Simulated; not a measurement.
# Bi4Se4Te2, PBE: a self-consistent calculation at fixed positions

Program: an electronic-structure code (development build), plane waves with its own PAW datasets. The cell is a slab in vacuum. It was generated, and needn't be a real material.

## Input

Lengths are in Å, energies in eV and positions fractional. Keys for the starting density, mixing and convergence are left out.

```yaml
crystal:
  lattice:
    - [4.116839, 0.0, 0.0]
    - [-1.87241, -10.042969, 0.0]
    - [0.0, 0.0, 16.616644]
  atoms:
    - { symbol: Bi, position: [0.355707, 0.194443, 0.020744] }
    - { symbol: Bi, position: [0.851835, 0.206159, 0.235987] }
    - { symbol: Bi, position: [0.163511, 0.822026, 0.198059] }
    - { symbol: Bi, position: [0.676141, 0.831798, 0.414251] }
    - { symbol: Se, position: [0.057981, 0.637225, 0.060528] }
    - { symbol: Se, position: [0.583727, 0.668282, 0.276388] }
    - { symbol: Se, position: [0.435177, 0.382258, 0.156069] }
    - { symbol: Se, position: [0.952869, 0.398578, 0.372901] }
    - { symbol: Te, position: [0.770777, 0.016271, 0.105035] }
    - { symbol: Te, position: [0.248987, 0.035146, 0.324653] }
kpoints:
  mp_grid: { grid: [5, 2, 1], shift: [0.5, 0.0, 0.0] }
magnetization:
  spin_polarized: false
scf:
  occupations: { method: fermi_dirac }
  lower_state_search: "off"
hamiltonian:
  pseudopotentials: { kind: paw }
  xc: pbe
basis:
  ecutwfc: 420
```

## Result

- Free energy: -85419.9396 eV per cell, -8541.9940 eV per atom (its zero depends on the PAW datasets)
- Energy extrapolated to zero smearing: -85419.7911 eV per cell
- Valence electrons: 156
- k-points at the start of the run: 6
- Spin: not polarised

Electrons near each atom are the smooth valence density's integral over a sphere (radii in Å: Bi 1.40, Se 1.40, Te 1.40). The spheres may overlap, only waves up to 11 Å⁻¹ are summed, and the values aren't ionic charges.

| Atom | Electrons |
|---|---|
| Bi 1 | 12.66 |
| Bi 2 | 12.72 |
| Bi 3 | 12.70 |
| Bi 4 | 12.65 |
| Se 5 | 14.64 |
| Se 6 | 14.80 |
| Se 7 | 14.72 |
| Se 8 | 14.63 |
| Te 9 | 14.11 |
| Te 10 | 14.10 |

Long-wave Fourier components of the smooth valence density, as its integral over the cell times exp(-iG·r), in electrons:

| h k l | d, Å | Re | Im |
|---|---|---|---|
| 0 0 1 | 16.617 | 23.0 | -107 |
| 0 1 0 | 10.043 | 9.77 | -1.12 |
| 0 1 1 | 8.595 | 1.96 | -16.6 |
| 0 1 -1 | 8.595 | -0.85 | -4.20 |
| 0 0 2 | 8.308 | -19.0 | -8.85 |
| 0 1 2 | 6.402 | -4.95 | -1.47 |
| 0 1 -2 | 6.402 | 2.78 | -2.21 |
| 0 0 3 | 5.539 | 15.7 | -21.4 |
| 0 2 0 | 5.021 | -11.3 | -1.13 |
| 0 1 3 | 4.850 | 2.59 | -3.31 |
| 0 1 -3 | 4.850 | -0.37 | -4.78 |
| 0 2 1 | 4.807 | -0.61 | -18.7 |
| 0 2 -1 | 4.807 | -9.12 | -31.0 |
| 0 2 2 | 4.298 | -5.28 | -3.03 |

This state isn't known to be the ground state.
